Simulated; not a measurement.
# CePd3B, PBE +U: a self-consistent calculation at fixed positions

Program: an electronic-structure code (development build), plane waves with its own PAW datasets. The cell matches entry 1511029 of the Crystallography Open Database, at 0.982 times its volume per atom.

## Input

Lengths are in Å, energies in eV and positions fractional. Keys for the starting density, mixing and convergence are left out.

```yaml
crystal:
  lattice:
    - [4.17933221, 0.0, 0.0]
    - [0.0, 4.17933221, 0.0]
    - [0.0, 0.0, 4.17933221]
  atoms:
    - { symbol: Ce, position: [0.0, 0.0, 0.0] }
    - { symbol: Pd, position: [0.0, 0.5, 0.5] }
    - { symbol: Pd, position: [0.5, 0.0, 0.5] }
    - { symbol: Pd, position: [0.5, 0.5, 0.0] }
    - { symbol: B, position: [0.5, 0.5, 0.5] }
kpoints:
  mp_grid: { grid: [4, 4, 4], shift: [0.5, 0.5, 0.5] }
magnetization:
  spin_polarized: true
scf:
  occupations: { method: fermi_dirac }
hamiltonian:
  pseudopotentials: { kind: paw }
  xc: pbe
  hubbard:
    projectors: all-electron-ortho-atomic
    sites: [{ species: Ce, l: f, u_eff: 5.88 }]
basis:
  ecutwfc: 420
```

## Result

- Free energy: -27650.9796 eV per cell, -5530.1959 eV per atom (its zero depends on the PAW datasets)
- Energy extrapolated to zero smearing: -27650.9056 eV per cell
- Valence electrons: 69
- k-points at the start of the run: 32 (the crystal's symmetry wasn't imposed)
- Spin: collinear
- Total spin moment of the cell: about 1.1 μB

Electrons near each atom are the smooth valence density's integral over a sphere (radii in Å: Ce 1.40, Pd 1.40, B 1.15). The spheres may overlap, only waves up to 11 Å⁻¹ are summed, and the values aren't ionic charges. The spin moments are the program's own, from other spheres that don't overlap.

| Atom | Electrons | Spin moment, μB |
|---|---|---|
| Ce 1 | 9.49 | 0.98 |
| Pd 2 | 17.70 | 0.01 |
| Pd 3 | 17.70 | 0.01 |
| Pd 4 | 17.70 | 0.01 |
| B 5 | 3.39 | 0.01 |

Eigenvalues of the Hubbard occupation matrices (spin up; spin down):

- Ce 1 4f: 0.01 0.01 0.01 0.01 0.01 0.01 0.99; 0.01 0.01 0.01 0.01 0.01 0.01 0.01

Long-wave Fourier components of the smooth valence density, as its integral over the cell times exp(-iG·r), in electrons:

| h k l | d, Å | Re | Im |
|---|---|---|---|
| 0 0 1 | 4.179 | -9.17 | 0.00 |
| 0 1 0 | 4.179 | -9.17 | 0.00 |
| 1 0 0 | 4.179 | -9.17 | 0.00 |
| 0 1 1 | 2.955 | -5.74 | 0.00 |
| 0 1 -1 | 2.955 | -5.74 | 0.00 |
| 1 0 1 | 2.955 | -5.72 | 0.00 |
| 1 0 -1 | 2.955 | -5.72 | 0.00 |
| 1 1 0 | 2.955 | -5.72 | 0.00 |
| 1 -1 0 | 2.955 | -5.72 | 0.00 |
| 1 1 1 | 2.413 | 30.3 | 0.00 |
| 1 1 -1 | 2.413 | 30.3 | 0.00 |
| 1 -1 1 | 2.413 | 30.3 | 0.00 |
| 1 -1 -1 | 2.413 | 30.3 | 0.00 |
| 0 0 2 | 2.090 | 26.0 | 0.00 |

This state isn't known to be the ground state. An open f shell has many self-consistent states, and a run often ends in a higher one.
